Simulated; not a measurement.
# S10Cu4Na2, r2SCAN: a self-consistent calculation at fixed positions

Program: an electronic-structure code (development build), plane waves with its own PAW datasets. The cell is a known structure type with other elements put in, then strained and with its atoms displaced. It was generated, and needn't be a real material.

## Input

Lengths are in Å, energies in eV and positions fractional. Keys for the starting density, mixing and convergence are left out.

```yaml
crystal:
  lattice:
    - [-7.439512, -0.013281, -0.009257]
    - [0.006902, -0.014103, 5.546917]
    - [0.019871, 9.202636, 2.750073]
  atoms:
    - { symbol: S, position: [0.735181, 0.861705, 0.768491] }
    - { symbol: S, position: [0.262777, 0.620075, 0.215282] }
    - { symbol: Cu, position: [0.764269, 0.353713, 0.798835] }
    - { symbol: Cu, position: [0.226666, 0.158763, 0.206703] }
    - { symbol: Cu, position: [0.494502, 0.695026, 0.00753] }
    - { symbol: Cu, position: [0.022222, 0.707826, 0.993329] }
    - { symbol: S, position: [0.73905, 0.955087, 0.992542] }
    - { symbol: S, position: [0.221836, 0.93497, 0.049729] }
    - { symbol: S, position: [0.483747, 0.594844, 0.770286] }
    - { symbol: S, position: [0.481474, 0.432153, 0.223591] }
    - { symbol: S, position: [0.9799, 0.610513, 0.801451] }
    - { symbol: S, position: [0.019184, 0.403495, 0.206539] }
    - { symbol: S, position: [0.706655, 0.192038, 0.593398] }
    - { symbol: S, position: [0.255068, 0.771169, 0.417548] }
    - { symbol: Na, position: [0.747944, 0.860456, 0.360092] }
    - { symbol: Na, position: [0.274272, 0.168181, 0.676914] }
kpoints:
  mp_grid: { grid: [3, 4, 2], shift: [0.5, 0.5, 0.0] }
magnetization:
  spin_polarized: false
scf:
  occupations: { method: fermi_dirac }
  lower_state_search: "off"
hamiltonian:
  pseudopotentials: { kind: paw }
  xc: r2scan
basis:
  ecutwfc: 500
```

## Result

- Free energy: -38558.4530 eV per cell, -2409.9033 eV per atom (its zero depends on the PAW datasets)
- Energy extrapolated to zero smearing: -38558.3397 eV per cell
- Valence electrons: 154
- k-points at the start of the run: 12
- Spin: not polarised

Electrons near each atom are the smooth valence density's integral over a sphere (radii in Å: S 1.32, Cu 1.40, Na 1.40). The spheres may overlap, only waves up to 11 Å⁻¹ are summed, and the values aren't ionic charges.

| Atom | Electrons |
|---|---|
| S 1 | 5.36 |
| S 2 | 6.00 |
| Cu 3 | 18.67 |
| Cu 4 | 18.95 |
| Cu 5 | 18.71 |
| Cu 6 | 19.15 |
| S 7 | 5.34 |
| S 8 | 5.74 |
| S 9 | 5.23 |
| S 10 | 5.69 |
| S 11 | 5.56 |
| S 12 | 5.57 |
| S 13 | 5.33 |
| S 14 | 5.17 |
| Na 15 | 8.05 |
| Na 16 | 8.05 |

Long-wave Fourier components of the smooth valence density, as its integral over the cell times exp(-iG·r), in electrons:

| h k l | d, Å | Re | Im |
|---|---|---|---|
| 0 0 1 | 9.210 | 46.0 | -0.15 |
| 1 0 0 | 7.439 | 0.77 | -4.15 |
| 1 0 -1 | 5.797 | 41.6 | -2.15 |
| 1 0 1 | 5.777 | -32.4 | -5.45 |
| 0 1 0 | 5.319 | -7.53 | 14.8 |
| 0 1 1 | 5.304 | -8.18 | 14.5 |
| 0 0 2 | 4.605 | -11.6 | -0.83 |
| 1 -1 0 | 4.330 | 4.21 | -8.00 |
| 1 -1 -1 | 4.326 | -12.7 | 19.0 |
| 1 1 0 | 4.324 | -0.96 | -11.5 |
| 1 1 1 | 4.312 | 6.91 | 8.34 |
| 0 1 -1 | 4.126 | -17.6 | 39.2 |
| 0 1 2 | 4.106 | -12.5 | 44.1 |
| 1 0 -2 | 3.922 | 27.4 | -2.66 |

This state isn't known to be the ground state.
